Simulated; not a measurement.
# Pd4Lu4Pb2, PBE: a self-consistent calculation at fixed positions

Program: an electronic-structure code (development build), plane waves with its own PAW datasets. The cell is strained, with displaced atoms. It was generated, and needn't be a real material.

## Input

Lengths are in Å, energies in eV and positions fractional. Keys for the starting density, mixing and convergence are left out.

```yaml
crystal:
  lattice:
    - [7.808218, 0.038879, 0.224397]
    - [0.038879, 7.63847, -0.059205]
    - [0.103839, -0.027397, 3.404036]
  atoms:
    - { symbol: Pd, position: [0.363165, 0.868973, 0.980717], spin: 1.0 }
    - { symbol: Pd, position: [0.136776, 0.369492, 0.010094], spin: 1.0 }
    - { symbol: Pd, position: [0.623951, 0.134491, 0.002949], spin: 1.0 }
    - { symbol: Pd, position: [0.880562, 0.633833, 0.00315], spin: 1.0 }
    - { symbol: Lu, position: [0.167084, 0.670234, 0.479007], spin: 0.0 }
    - { symbol: Lu, position: [0.322689, 0.161719, 0.504531], spin: 0.0 }
    - { symbol: Lu, position: [0.831879, 0.338421, 0.511165], spin: 0.0 }
    - { symbol: Lu, position: [0.678416, 0.837574, 0.450422], spin: 0.0 }
    - { symbol: Pb, position: [0.991487, 0.005595, 0.979217], spin: 0.0 }
    - { symbol: Pb, position: [0.506459, 0.496614, 0.996444], spin: 0.0 }
kpoints:
  mp_grid: { grid: [3, 3, 5], shift: [0.0, 0.5, 0.5] }
magnetization:
  spin_polarized: true
scf:
  occupations: { method: fermi_dirac }
hamiltonian:
  pseudopotentials: { kind: paw }
  xc: pbe
basis:
  ecutwfc: 420
```

## Result

- Free energy: -110641.3011 eV per cell, -11064.1301 eV per atom (its zero depends on the PAW datasets)
- Energy extrapolated to zero smearing: -110641.2308 eV per cell
- Valence electrons: 200
- k-points at the start of the run: 23
- Spin: collinear, with every site's spin moment under 0.01 μB

Electrons near each atom are the smooth valence density's integral over a sphere (radii in Å: Pd 1.40, Lu 1.40, Pb 1.40). The spheres may overlap, only waves up to 11 Å⁻¹ are summed, and the values aren't ionic charges.

| Atom | Electrons |
|---|---|
| Pd 1 | 17.45 |
| Pd 2 | 17.48 |
| Pd 3 | 17.45 |
| Pd 4 | 17.51 |
| Lu 5 | 23.01 |
| Lu 6 | 23.01 |
| Lu 7 | 22.97 |
| Lu 8 | 22.98 |
| Pb 9 | 12.19 |
| Pb 10 | 12.15 |

Long-wave Fourier components of the smooth valence density, as its integral over the cell times exp(-iG·r), in electrons:

| h k l | d, Å | Re | Im |
|---|---|---|---|
| 1 0 0 | 7.797 | 2.98 | -0.87 |
| 0 1 0 | 7.637 | 0.87 | -0.03 |
| 1 1 0 | 5.486 | -27.7 | 1.64 |
| 1 -1 0 | 5.427 | -27.0 | -2.86 |
| 2 0 0 | 3.899 | -28.2 | 0.24 |
| 0 2 0 | 3.819 | -22.9 | 0.80 |
| 2 1 0 | 3.488 | 11.4 | 1.09 |
| 2 -1 0 | 3.457 | -17.4 | 1.54 |
| 1 2 0 | 3.444 | -22.1 | 0.84 |
| 1 -2 0 | 3.415 | 18.8 | 2.18 |
| 0 0 1 | 3.399 | -4.54 | -4.72 |
| 1 0 1 | 3.186 | 0.96 | 0.74 |
| 0 1 -1 | 3.124 | -7.08 | -0.48 |
| 0 1 1 | 3.087 | 5.95 | 0.07 |

This state isn't known to be the ground state.
